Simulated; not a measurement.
# Zn2N2CaP2, B3LYP: a self-consistent calculation at fixed positions

Program: an electronic-structure code (development build), plane waves with its own PAW datasets. The cell is a known structure type with other elements put in, at an estimated volume. It was generated, and needn't be a real material.

## Input

Lengths are in Å, energies in eV and positions fractional. Keys for the starting density, mixing and convergence are left out.

```yaml
crystal:
  lattice:
    - [2.605711, 4.513222, 0.0]
    - [-2.605711, 4.513222, 0.0]
    - [0.0, 0.0, 7.716525]
  atoms:
    - { symbol: Zn, position: [0.6667, 0.6666, 0.7] }
    - { symbol: Zn, position: [0.3333, 0.3334, 0.3] }
    - { symbol: "N", position: [0.6667, 0.6666, 0.45] }
    - { symbol: "N", position: [0.3333, 0.3334, 0.55] }
    - { symbol: Ca, position: [0.0, 0.0, 0.0] }
    - { symbol: P, position: [0.6667, 0.6666, 0.25] }
    - { symbol: P, position: [0.3333, 0.3334, 0.75] }
kpoints:
  mp_grid: { grid: [2, 2, 1], shift: [0, 0, 0] }
magnetization:
  spin_polarized: false
scf:
  occupations: { method: fermi_dirac }
hamiltonian:
  pseudopotentials: { kind: paw }
  xc: b3lyp
basis:
  ecutwfc: 420
```

## Result

The hybrid ran on the mesh above. Its free energy and density were then corrected to a 4×4×3 mesh, by adding the change that a BLYP run showed between the two meshes.

- Free energy: -10765.1482 eV per cell, -1537.8783 eV per atom (its zero depends on the PAW datasets)
- Valence electrons: 54
- k-points at the start of the run: 3
- Spin: not polarised

Electrons near each atom are the smooth valence density's integral over a sphere (radii in Å: Zn 1.40, N 1.02, Ca 1.40, P 1.39). The spheres may overlap, only waves up to 11 Å⁻¹ are summed, and the values aren't ionic charges.

| Atom | Electrons |
|---|---|
| Zn 1 | 11.17 |
| Zn 2 | 11.17 |
| N 3 | 5.03 |
| N 4 | 5.03 |
| Ca 5 | 8.23 |
| P 6 | 5.20 |
| P 7 | 5.20 |

Long-wave Fourier components of the smooth valence density, as its integral over the cell times exp(-iG·r), in electrons:

| h k l | d, Å | Re | Im |
|---|---|---|---|
| 0 0 1 | 7.716 | -7.30 | 0.00 |
| 0 1 0 | 4.513 | -10.4 | 0.00 |
| 1 0 0 | 4.513 | -10.4 | 0.00 |
| 1 1 0 | 4.513 | -10.4 | 0.00 |
| 0 1 1 | 3.896 | 4.30 | 0.00 |
| 0 1 -1 | 3.896 | 22.3 | 0.00 |
| 1 0 1 | 3.896 | 4.32 | 0.00 |
| 1 0 -1 | 3.896 | 22.3 | 0.00 |
| 1 1 1 | 3.896 | 22.3 | 0.00 |
| 1 1 -1 | 3.896 | 4.32 | 0.00 |
| 0 0 2 | 3.858 | -7.24 | 0.00 |
| 0 1 2 | 2.933 | 16.0 | 0.00 |
| 0 1 -2 | 2.933 | 6.28 | 0.00 |
| 1 0 2 | 2.933 | 16.0 | 0.00 |

This state isn't known to be the ground state.
